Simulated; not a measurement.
# La3Zn3Ge3, r2SCAN: a self-consistent calculation at fixed positions

Program: an electronic-structure code (development build), plane waves with its own PAW datasets. The cell is a known structure type with other elements put in, then strained and with its atoms displaced. It was generated, and needn't be a real material.

## Input

Lengths are in Å, energies in eV and positions fractional. Keys for the starting density, mixing and convergence are left out.

```yaml
crystal:
  lattice:
    - [7.495947, -0.000189, 0.000825]
    - [-3.748137, 6.492372, -0.001561]
    - [0.000505, -0.000811, 4.586145]
  atoms:
    - { symbol: La, position: [0.392807, 0.972282, 0.049117] }
    - { symbol: La, position: [0.531629, 0.548563, 0.008164] }
    - { symbol: La, position: [0.989695, 0.412901, 0.944234] }
    - { symbol: Zn, position: [0.784546, 0.042448, 0.48291] }
    - { symbol: Zn, position: [0.26103, 0.247131, 0.465224] }
    - { symbol: Zn, position: [0.997946, 0.736376, 0.521441] }
    - { symbol: Ge, position: [0.024289, 0.977463, 0.010782] }
    - { symbol: Ge, position: [0.650504, 0.318584, 0.475532] }
    - { symbol: Ge, position: [0.330788, 0.656718, 0.483169] }
kpoints:
  mp_grid: { grid: [3, 3, 4], shift: [0.0, 0.0, 0.0] }
magnetization:
  spin_polarized: false
scf:
  occupations: { method: tetrahedron }
  lower_state_search: "off"
hamiltonian:
  pseudopotentials: { kind: paw }
  xc: r2scan
basis:
  ecutwfc: 500
```

## Result

- Free energy: -41683.8308 eV per cell, -4631.5368 eV per atom (its zero depends on the PAW datasets)
- Valence electrons: 111
- k-points at the start of the run: 19
- Spin: not polarised

Electrons near each atom are the smooth valence density's integral over a sphere (radii in Å: La 1.40, Zn 1.40, Ge 1.40). The spheres may overlap, only waves up to 11 Å⁻¹ are summed, and the values aren't ionic charges.

| Atom | Electrons |
|---|---|
| La 1 | 8.24 |
| La 2 | 8.19 |
| La 3 | 8.20 |
| Zn 4 | 11.04 |
| Zn 5 | 11.18 |
| Zn 6 | 11.08 |
| Ge 7 | 12.82 |
| Ge 8 | 12.97 |
| Ge 9 | 13.02 |

Long-wave Fourier components of the smooth valence density, as its integral over the cell times exp(-iG·r), in electrons:

| h k l | d, Å | Re | Im |
|---|---|---|---|
| 0 1 0 | 6.492 | 3.05 | -2.49 |
| 1 -1 0 | 6.492 | 3.04 | -3.63 |
| 1 0 0 | 6.492 | 4.97 | -5.97 |
| 0 0 1 | 4.586 | -22.1 | -5.88 |
| 1 -2 0 | 3.748 | 13.1 | 4.41 |
| 1 1 0 | 3.748 | 23.4 | 11.1 |
| 2 -1 0 | 3.748 | 12.0 | -13.2 |
| 0 1 -1 | 3.746 | 11.1 | 8.04 |
| 1 -1 1 | 3.746 | 8.74 | -4.16 |
| 1 0 1 | 3.746 | 5.30 | 2.62 |
| 1 0 -1 | 3.746 | 9.23 | -8.39 |
| 0 1 1 | 3.745 | 5.78 | 1.01 |
| 1 -1 -1 | 3.745 | 9.13 | -0.31 |
| 0 2 0 | 3.246 | -0.77 | -2.21 |

This state isn't known to be the ground state.
